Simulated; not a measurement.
# Nb6I2, PBE with spin-orbit coupling: a self-consistent calculation at fixed positions

Program: an electronic-structure code (development build), plane waves with its own PAW datasets. The cell is a known structure type with other elements put in, then strained and with its atoms displaced. It was generated, and needn't be a real material.

## Input

Lengths are in Å, energies in eV and positions fractional. Keys for the starting density, mixing and convergence are left out.

```yaml
crystal:
  lattice:
    - [5.709062, 0.028825, 0.063908]
    - [0.028825, 5.660247, 0.034579]
    - [0.063908, 0.034579, 5.560954]
  atoms:
    - { symbol: Nb, position: [0.247965, 0.020847, 0.519911] }
    - { symbol: Nb, position: [0.531799, 0.740811, 0.009007] }
    - { symbol: Nb, position: [0.737289, 0.984367, 0.467245] }
    - { symbol: Nb, position: [0.517449, 0.250481, 0.985702] }
    - { symbol: Nb, position: [0.012282, 0.515258, 0.727582] }
    - { symbol: Nb, position: [0.007835, 0.507086, 0.25047] }
    - { symbol: I, position: [0.979364, 0.000144, 0.984384] }
    - { symbol: I, position: [0.477351, 0.467968, 0.515454] }
kpoints:
  mp_grid: { grid: [3, 3, 3], shift: [0.0, 0.0, 0.5] }
magnetization:
  noncollinear: true
  spin_orbit: true
scf:
  occupations: { method: fermi_dirac, width: 0.012 }
hamiltonian:
  pseudopotentials: { kind: paw_fr }
  xc: pbe
basis:
  ecutwfc: 420
```

## Result

- Free energy: -42346.2181 eV per cell, -5293.2773 eV per atom (its zero depends on the PAW datasets)
- Energy extrapolated to zero smearing: -42346.2133 eV per cell
- Valence electrons: 112
- k-points at the start of the run: 14
- Spin: spinor wavefunctions, with every site's spin moment under 0.01 μB

Electrons near each atom are the smooth valence density's integral over a sphere (radii in Å: Nb 1.40, I 1.40). The spheres may overlap, only waves up to 11 Å⁻¹ are summed, and the values aren't ionic charges.

| Atom | Electrons |
|---|---|
| Nb 1 | 11.19 |
| Nb 2 | 11.17 |
| Nb 3 | 11.17 |
| Nb 4 | 11.21 |
| Nb 5 | 11.24 |
| Nb 6 | 11.18 |
| I 7 | 15.10 |
| I 8 | 15.13 |

Long-wave Fourier components of the smooth valence density, as its integral over the cell times exp(-iG·r), in electrons:

| h k l | d, Å | Re | Im |
|---|---|---|---|
| 1 0 0 | 5.708 | -0.47 | 1.73 |
| 0 1 0 | 5.660 | -0.43 | -1.72 |
| 0 0 1 | 5.560 | -1.29 | 2.16 |
| 1 1 0 | 4.039 | 3.28 | 8.05 |
| 1 0 1 | 4.028 | 9.29 | 6.10 |
| 1 -1 0 | 3.999 | 9.46 | 0.58 |
| 0 1 1 | 3.990 | 9.02 | 2.07 |
| 0 1 -1 | 3.942 | 6.19 | 3.12 |
| 1 0 -1 | 3.938 | 2.94 | 6.45 |
| 1 1 1 | 3.307 | 3.90 | 0.24 |
| 1 -1 1 | 3.258 | 4.53 | 3.95 |
| 1 -1 -1 | 3.235 | -2.62 | -0.22 |
| 1 1 -1 | 3.230 | 3.28 | -4.68 |
| 2 0 0 | 2.854 | 30.8 | -1.57 |

This state isn't known to be the ground state.
